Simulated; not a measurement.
# As4Mo2, HSE06: a self-consistent calculation at fixed positions

Program: an electronic-structure code (development build), plane waves with its own PAW datasets. The cell is a crystal's, with a point defect. It was generated, and needn't be a real material.

## Input

Lengths are in Å, energies in eV and positions fractional. Keys for the starting density, mixing and convergence are left out.

```yaml
crystal:
  lattice:
    - [-0.157242, 3.132841, 0.050244]
    - [4.443131, -1.782438, -0.053118]
    - [-0.759669, 1.499758, -7.256946]
  atoms:
    - { symbol: As, position: [0.862679, 0.380999, 0.712073] }
    - { symbol: Mo, position: [0.12996, 0.597572, 0.305959] }
    - { symbol: Mo, position: [0.187108, 0.25585, 0.97035] }
    - { symbol: As, position: [0.82971, 0.736114, 0.040137] }
    - { symbol: As, position: [0.648039, 0.799139, 0.637399] }
    - { symbol: As, position: [0.431718, 0.195573, 0.388157] }
kpoints:
  mp_grid: { grid: [4, 3, 2], shift: [0, 0, 0] }
magnetization:
  spin_polarized: false
scf:
  occupations: { method: fermi_dirac }
hamiltonian:
  pseudopotentials: { kind: paw }
  xc: hse06
basis:
  ecutwfc: 420
```

## Result

The hybrid ran on the mesh above. Its free energy and density were then corrected to a 6×4×3 mesh, by adding the change that a PBE run showed between the two meshes.

- Free energy: -29341.5741 eV per cell, -4890.2623 eV per atom (its zero depends on the PAW datasets)
- Valence electrons: 88
- k-points at the start of the run: 14
- Spin: not polarised

Electrons near each atom are the smooth valence density's integral over a sphere (radii in Å: As 1.40, Mo 1.40). The spheres may overlap, only waves up to 11 Å⁻¹ are summed, and the values aren't ionic charges.

| Atom | Electrons |
|---|---|
| As 1 | 14.44 |
| Mo 2 | 12.89 |
| Mo 3 | 12.88 |
| As 4 | 14.56 |
| As 5 | 14.12 |
| As 6 | 14.35 |

Long-wave Fourier components of the smooth valence density, as its integral over the cell times exp(-iG·r), in electrons:

| h k l | d, Å | Re | Im |
|---|---|---|---|
| 0 0 1 | 7.284 | -1.38 | 2.08 |
| 0 1 0 | 4.331 | -11.0 | -0.48 |
| 0 1 -1 | 3.877 | -3.95 | 3.33 |
| 0 0 2 | 3.642 | 1.45 | -1.25 |
| 0 1 1 | 3.586 | 0.02 | 2.36 |
| 1 -1 1 | 2.973 | 3.38 | 0.31 |
| 1 -1 0 | 2.970 | 4.55 | -3.76 |
| 0 1 -2 | 2.918 | -9.86 | 1.37 |
| 1 0 0 | 2.822 | 4.09 | 7.64 |
| 1 0 1 | 2.763 | -2.61 | 1.83 |
| 0 1 2 | 2.673 | 28.3 | 1.78 |
| 1 -1 2 | 2.577 | 35.5 | -10.4 |
| 1 -1 -1 | 2.571 | 24.1 | -0.24 |
| 1 0 -1 | 2.517 | 28.6 | -2.06 |

This state isn't known to be the ground state.
